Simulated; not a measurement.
# KCrF6Cs2, PBE +U: a self-consistent calculation at fixed positions

Program: an electronic-structure code (development build), plane waves with its own PAW datasets. The cell matches entry 1532263 of the Crystallography Open Database, at 0.984 times its volume per atom.

## Input

Lengths are in Å, energies in eV and positions fractional. Keys for the starting density, mixing and convergence are left out.

```yaml
crystal:
  lattice:
    - [0.0, 4.47787442, 4.47787442]
    - [4.47787442, 0.0, 4.47787442]
    - [4.47787442, 4.47787442, 0.0]
  atoms:
    - { symbol: K, position: [0.5, 0.5, 0.5] }
    - { symbol: Cr, position: [0.0, 0.0, 0.0], spin: 3.0 }
    - { symbol: F, position: [0.785, 0.215, 0.215] }
    - { symbol: F, position: [0.215, 0.785, 0.215] }
    - { symbol: F, position: [0.215, 0.785, 0.785] }
    - { symbol: F, position: [0.785, 0.215, 0.785] }
    - { symbol: F, position: [0.215, 0.215, 0.785] }
    - { symbol: F, position: [0.785, 0.785, 0.215] }
    - { symbol: Cs, position: [0.25, 0.25, 0.25] }
    - { symbol: Cs, position: [0.75, 0.75, 0.75] }
kpoints:
  mp_grid: { grid: [4, 4, 4], shift: [0.0, 0.0, 0.0] }
magnetization:
  spin_polarized: true
scf:
  occupations: { method: fermi_dirac, width: 0.0535 }
  lower_state_search: "off"
hamiltonian:
  pseudopotentials: { kind: paw }
  xc: pbe
  hubbard:
    projectors: all-electron-ortho-atomic
    sites: [{ species: Cr, l: d, u_eff: 4.71 }]
basis:
  ecutwfc: 420
```

## Result

- Free energy: -21116.4932 eV per cell, -2111.6493 eV per atom (its zero depends on the PAW datasets)
- Energy extrapolated to zero smearing: -21116.4932 eV per cell
- Valence electrons: 83
- k-points at the start of the run: 8
- Spin: collinear
- Total spin moment of the cell: about 3.0 μB

Electrons near each atom are the smooth valence density's integral over a sphere (radii in Å: K 1.40, Cr 1.40, F 0.96, Cs 1.40). The spheres may overlap, only waves up to 11 Å⁻¹ are summed, and the values aren't ionic charges. The spin moments are the program's own, from other spheres that don't overlap.

| Atom | Electrons | Spin moment, μB |
|---|---|---|
| K 1 | 7.91 | 0.00 |
| Cr 2 | 14.14 | 2.42 |
| F 3 | 6.73 | 0.00 |
| F 4 | 6.73 | 0.00 |
| F 5 | 6.73 | 0.00 |
| F 6 | 6.73 | 0.00 |
| F 7 | 6.73 | 0.00 |
| F 8 | 6.73 | 0.00 |
| Cs 9 | 6.70 | 0.00 |
| Cs 10 | 6.70 | 0.00 |

Eigenvalues of the Hubbard occupation matrices (spin up; spin down):

- Cr 2 3d: 0.25 0.25 0.98 0.98 0.98; 0.08 0.08 0.08 0.19 0.19

Long-wave Fourier components of the smooth valence density, as its integral over the cell times exp(-iG·r), in electrons:

| h k l | d, Å | Re | Im |
|---|---|---|---|
| 0 0 1 | 5.171 | 13.2 | 0.00 |
| 0 1 0 | 5.171 | 13.2 | 0.00 |
| 1 0 0 | 5.171 | 13.2 | 0.00 |
| 1 1 1 | 5.171 | 13.2 | 0.00 |
| 0 1 1 | 4.478 | 21.2 | 0.00 |
| 1 0 1 | 4.478 | 21.2 | 0.00 |
| 1 1 0 | 4.478 | 21.2 | 0.00 |
| 0 1 -1 | 3.166 | 12.2 | 0.00 |
| 1 0 -1 | 3.166 | 12.2 | 0.00 |
| 1 1 2 | 3.166 | 12.2 | 0.00 |
| 1 2 1 | 3.166 | 12.2 | 0.00 |
| 1 -1 0 | 3.166 | 12.2 | 0.00 |
| 2 1 1 | 3.166 | 12.2 | 0.00 |
| 1 1 -1 | 2.700 | 2.13 | 0.00 |

This state isn't known to be the ground state.
